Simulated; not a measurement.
# Ca4Bi2, PBE: a self-consistent calculation at fixed positions

Program: an electronic-structure code (development build), plane waves with its own PAW datasets. The cell matches entry 9008354 of the Crystallography Open Database, at 0.989 times its volume per atom.

## Input

Lengths are in Å, energies in eV and positions fractional. Keys for the starting density, mixing and convergence are left out.

```yaml
crystal:
  lattice:
    - [0.0, 4.702243, 0.0]
    - [4.702243, 0.0, 0.0]
    - [2.351122, 2.351122, -8.238888]
  atoms:
    - { symbol: Ca, position: [0.5, 0.0, 0.0] }
    - { symbol: Ca, position: [0.0, 0.5, 0.0] }
    - { symbol: Ca, position: [0.334, 0.334, 0.332] }
    - { symbol: Ca, position: [0.666, 0.666, 0.668] }
    - { symbol: Bi, position: [0.14, 0.14, 0.72] }
    - { symbol: Bi, position: [0.86, 0.86, 0.28] }
kpoints:
  mp_grid: { grid: [4, 4, 3], shift: [0.0, 0.0, 0.5] }
magnetization:
  spin_polarized: false
scf:
  occupations: { method: fermi_dirac }
  lower_state_search: "off"
hamiltonian:
  pseudopotentials: { kind: paw }
  xc: pbe
basis:
  ecutwfc: 420
```

## Result

- Free energy: -32064.9107 eV per cell, -5344.1518 eV per atom (its zero depends on the PAW datasets)
- Energy extrapolated to zero smearing: -32064.8876 eV per cell
- Valence electrons: 70
- k-points at the start of the run: 17
- Spin: not polarised

Electrons near each atom are the smooth valence density's integral over a sphere (radii in Å: Ca 1.40, Bi 1.40). The spheres may overlap, only waves up to 11 Å⁻¹ are summed, and the values aren't ionic charges.

| Atom | Electrons |
|---|---|
| Ca 1 | 8.51 |
| Ca 2 | 8.51 |
| Ca 3 | 8.41 |
| Ca 4 | 8.41 |
| Bi 5 | 13.05 |
| Bi 6 | 13.05 |

Long-wave Fourier components of the smooth valence density, as its integral over the cell times exp(-iG·r), in electrons:

| h k l | d, Å | Re | Im |
|---|---|---|---|
| 0 0 1 | 8.239 | 4.10 | 0.00 |
| 1 0 0 | 4.522 | 6.71 | 0.00 |
| 0 1 0 | 4.522 | 6.71 | 0.00 |
| 0 1 1 | 4.522 | 6.71 | 0.00 |
| 1 0 1 | 4.522 | 6.71 | 0.00 |
| 0 0 2 | 4.119 | -12.7 | 0.00 |
| 0 1 2 | 3.572 | -3.94 | 0.00 |
| 0 1 -1 | 3.572 | -3.94 | 0.00 |
| 1 0 -1 | 3.572 | -3.94 | 0.00 |
| 1 0 2 | 3.572 | -3.94 | 0.00 |
| 1 -1 0 | 3.325 | 17.8 | 0.00 |
| 1 1 1 | 3.325 | 17.8 | 0.00 |
| 1 1 0 | 3.083 | -20.0 | 0.00 |
| 1 -1 -1 | 3.083 | -20.0 | 0.00 |

This state isn't known to be the ground state.
